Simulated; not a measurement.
# Y2Se6Ag2Ba2, PBE: a self-consistent calculation at fixed positions

Program: an electronic-structure code (development build), plane waves with its own PAW datasets. The cell matches entry 1509225 of the Crystallography Open Database, at 1.007 times its volume per atom.

## Input

Lengths are in Å, energies in eV and positions fractional. Keys for the starting density, mixing and convergence are left out.

```yaml
crystal:
  lattice:
    - [4.24915, 0.0, 0.0]
    - [2.124575, -7.031797, 0.0]
    - [0.0, 0.0, -10.661467]
  atoms:
    - { symbol: "Y", position: [0.0, 0.0, 0.0] }
    - { symbol: "Y", position: [0.0, 0.0, 0.5] }
    - { symbol: Se, position: [0.63717, 0.72566, 0.95087] }
    - { symbol: Se, position: [0.36283, 0.27434, 0.45087] }
    - { symbol: Se, position: [0.36283, 0.27434, 0.04913] }
    - { symbol: Se, position: [0.63717, 0.72566, 0.54913] }
    - { symbol: Ag, position: [0.53155, 0.9369, 0.75] }
    - { symbol: Ag, position: [0.46845, 0.0631, 0.25] }
    - { symbol: Se, position: [0.0787, 0.8426, 0.25] }
    - { symbol: Se, position: [0.9213, 0.1574, 0.75] }
    - { symbol: Ba, position: [0.24967, 0.50066, 0.75] }
    - { symbol: Ba, position: [0.75033, 0.49934, 0.25] }
kpoints:
  mp_grid: { grid: [5, 3, 2], shift: [0.5, 0.5, 0.5] }
magnetization:
  spin_polarized: false
scf:
  occupations: { method: fermi_dirac }
  lower_state_search: "off"
hamiltonian:
  pseudopotentials: { kind: paw }
  xc: pbe
basis:
  ecutwfc: 420
```

## Result

- Free energy: -67610.7930 eV per cell, -5634.2328 eV per atom (its zero depends on the PAW datasets)
- Energy extrapolated to zero smearing: -67610.7930 eV per cell
- Valence electrons: 176
- k-points at the start of the run: 8
- Spin: not polarised

Electrons near each atom are the smooth valence density's integral over a sphere (radii in Å: Y 1.40, Se 1.40, Ag 1.40, Ba 1.40). The spheres may overlap, only waves up to 11 Å⁻¹ are summed, and the values aren't ionic charges.

| Atom | Electrons |
|---|---|
| Y 1 | 8.77 |
| Y 2 | 8.77 |
| Se 3 | 15.09 |
| Se 4 | 15.09 |
| Se 5 | 15.09 |
| Se 6 | 15.09 |
| Ag 7 | 18.17 |
| Ag 8 | 18.17 |
| Se 9 | 15.18 |
| Se 10 | 15.18 |
| Ba 11 | 7.35 |
| Ba 12 | 7.35 |

Long-wave Fourier components of the smooth valence density, as its integral over the cell times exp(-iG·r), in electrons:

| h k l | d, Å | Re | Im |
|---|---|---|---|
| 0 1 0 | 7.032 | 42.2 | 0.00 |
| 0 1 1 | 5.870 | -6.36 | 0.00 |
| 0 1 -1 | 5.870 | 6.36 | 0.00 |
| 0 0 2 | 5.331 | -12.1 | 0.00 |
| 0 1 2 | 4.248 | -23.7 | 0.00 |
| 0 1 -2 | 4.248 | -23.7 | 0.00 |
| 1 0 0 | 4.067 | -26.5 | 0.00 |
| 1 1 0 | 4.067 | -26.5 | 0.00 |
| 1 0 1 | 3.800 | -19.4 | 0.00 |
| 1 0 -1 | 3.800 | 19.4 | 0.00 |
| 1 1 1 | 3.800 | 19.4 | 0.00 |
| 1 1 -1 | 3.800 | -19.4 | 0.00 |
| 0 2 0 | 3.516 | -14.7 | 0.00 |
| 0 2 1 | 3.339 | 6.53 | 0.00 |

This state isn't known to be the ground state.
